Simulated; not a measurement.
# CH2, a composed functional: a self-consistent calculation at fixed positions

Program: an electronic-structure code (development build), plane waves with its own PAW datasets. The system is an isolated atom, molecule or cluster in a periodic box.

## Input

Lengths are in Å, energies in eV and positions fractional. Keys for the starting density, mixing and convergence are left out.

```yaml
crystal:
  lattice:
    - [9.564687, 0.0, 0.0]
    - [0.0, 8.567027, 0.0]
    - [0.0, 0.0, 8.127193]
  atoms:
    - { symbol: C, position: [0.479774587, 0.461508811, 0.475187217], spin: 2.0 }
    - { symbol: H, position: [0.417601255, 0.538491189, 0.524812783], spin: 0.0 }
    - { symbol: H, position: [0.582398745, 0.483796023, 0.504967936], spin: 0.0 }
kpoints:
  mp_grid: { grid: [1, 1, 1], shift: [0, 0, 0] }
magnetization:
  spin_polarized: true
scf:
  occupations: { method: gaussian, width: 0.1202 }
hamiltonian:
  pseudopotentials: { kind: paw }
  xc: { exchange: pbesol, correlation: pbesol, exx: { coeff: 0.374 } }
basis:
  ecutwfc: 420
```

## Result

- Free energy: -275.8153 eV per cell, -91.9384 eV per atom (its zero depends on the PAW datasets)
- Valence electrons: 6
- k-points at the start of the run: 1
- Spin: collinear
- Total spin moment of the cell: about 2.0 μB

Electrons near each atom are the smooth valence density's integral over a sphere (radii in Å: C 1.06, H 0.66). The spheres may overlap, only waves up to 11 Å⁻¹ are summed, and the values aren't ionic charges. The spin moments are the program's own, from other spheres that don't overlap.

| Atom | Electrons | Spin moment, μB |
|---|---|---|
| C 1 | 3.96 | 0.27 |
| H 2 | 1.02 | 0.01 |
| H 3 | 0.94 | 0.01 |

Long-wave Fourier components of the smooth valence density, as its integral over the cell times exp(-iG·r), in electrons:

| h k l | d, Å | Re | Im |
|---|---|---|---|
| 1 0 0 | 9.565 | -5.43 | -0.50 |
| 0 1 0 | 8.567 | -5.46 | -0.82 |
| 0 0 1 | 8.127 | -5.49 | -0.45 |
| 1 1 0 | 6.381 | 4.98 | 1.21 |
| 1 -1 0 | 6.381 | 4.92 | -0.33 |
| 1 0 1 | 6.193 | 4.96 | 0.87 |
| 1 0 -1 | 6.193 | 4.99 | 0.02 |
| 0 1 1 | 5.896 | 4.89 | 1.14 |
| 0 1 -1 | 5.896 | 5.14 | 0.34 |
| 1 1 1 | 5.019 | -4.45 | -1.45 |
| 1 1 -1 | 5.019 | -4.71 | -0.74 |
| 1 -1 1 | 5.019 | -4.62 | -0.11 |
| 1 -1 -1 | 5.019 | -4.41 | 0.70 |
| 2 0 0 | 4.782 | 4.01 | 0.81 |

This state isn't known to be the ground state.
